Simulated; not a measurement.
# OI2, r2SCAN: a self-consistent calculation at fixed positions

Program: an electronic-structure code (development build), plane waves with its own PAW datasets. The system is an isolated atom, molecule or cluster in a periodic box.

## Input

Lengths are in Å, energies in eV and positions fractional. Keys for the starting density, mixing and convergence are left out.

```yaml
crystal:
  lattice:
    - [8.646804, 0.0, 0.0]
    - [0.0, 9.570755, 0.0]
    - [0.0, 0.0, 9.734416]
  atoms:
    - { symbol: O, position: [0.424390843, 0.464962054, 0.487320656] }
    - { symbol: I, position: [0.575609157, 0.383420594, 0.623025694] }
    - { symbol: I, position: [0.550520601, 0.616579406, 0.376974306] }
kpoints:
  mp_grid: { grid: [1, 1, 1], shift: [0.0, 0.0, 0.0] }
magnetization:
  spin_polarized: false
scf:
  occupations: { method: fixed }
  lower_state_search: "off"
hamiltonian:
  pseudopotentials: { kind: paw }
  xc: r2scan
basis:
  ecutwfc: 500
```

## Result

- Free energy: -15620.6821 eV per cell, -5206.8940 eV per atom (its zero depends on the PAW datasets)
- Valence electrons: 40
- k-points at the start of the run: 1
- Spin: not polarised

Electrons near each atom are the smooth valence density's integral over a sphere (radii in Å: O 0.95, I 1.40). The spheres may overlap, only waves up to 11 Å⁻¹ are summed, and the values aren't ionic charges.

| Atom | Electrons |
|---|---|
| O 1 | 5.52 |
| I 2 | 15.07 |
| I 3 | 14.99 |

Long-wave Fourier components of the smooth valence density, as its integral over the cell times exp(-iG·r), in electrons:

| h k l | d, Å | Re | Im |
|---|---|---|---|
| 0 0 1 | 9.734 | -28.8 | -0.46 |
| 0 1 0 | 9.571 | -29.5 | -1.29 |
| 1 0 0 | 8.647 | -34.1 | 9.34 |
| 0 1 1 | 6.825 | 35.3 | 1.71 |
| 0 1 -1 | 6.825 | 7.69 | 0.78 |
| 1 0 1 | 6.465 | 22.8 | -4.66 |
| 1 0 -1 | 6.465 | 26.2 | -6.64 |
| 1 1 0 | 6.416 | 26.0 | -5.49 |
| 1 -1 0 | 6.416 | 24.3 | -6.50 |
| 1 1 1 | 5.357 | -29.5 | 6.82 |
| 1 1 -1 | 5.357 | -8.09 | -1.39 |
| 1 -1 1 | 5.357 | -4.72 | -1.75 |
| 1 -1 -1 | 5.357 | -31.1 | 9.76 |
| 0 0 2 | 4.867 | 6.01 | 0.79 |

This state isn't known to be the ground state.
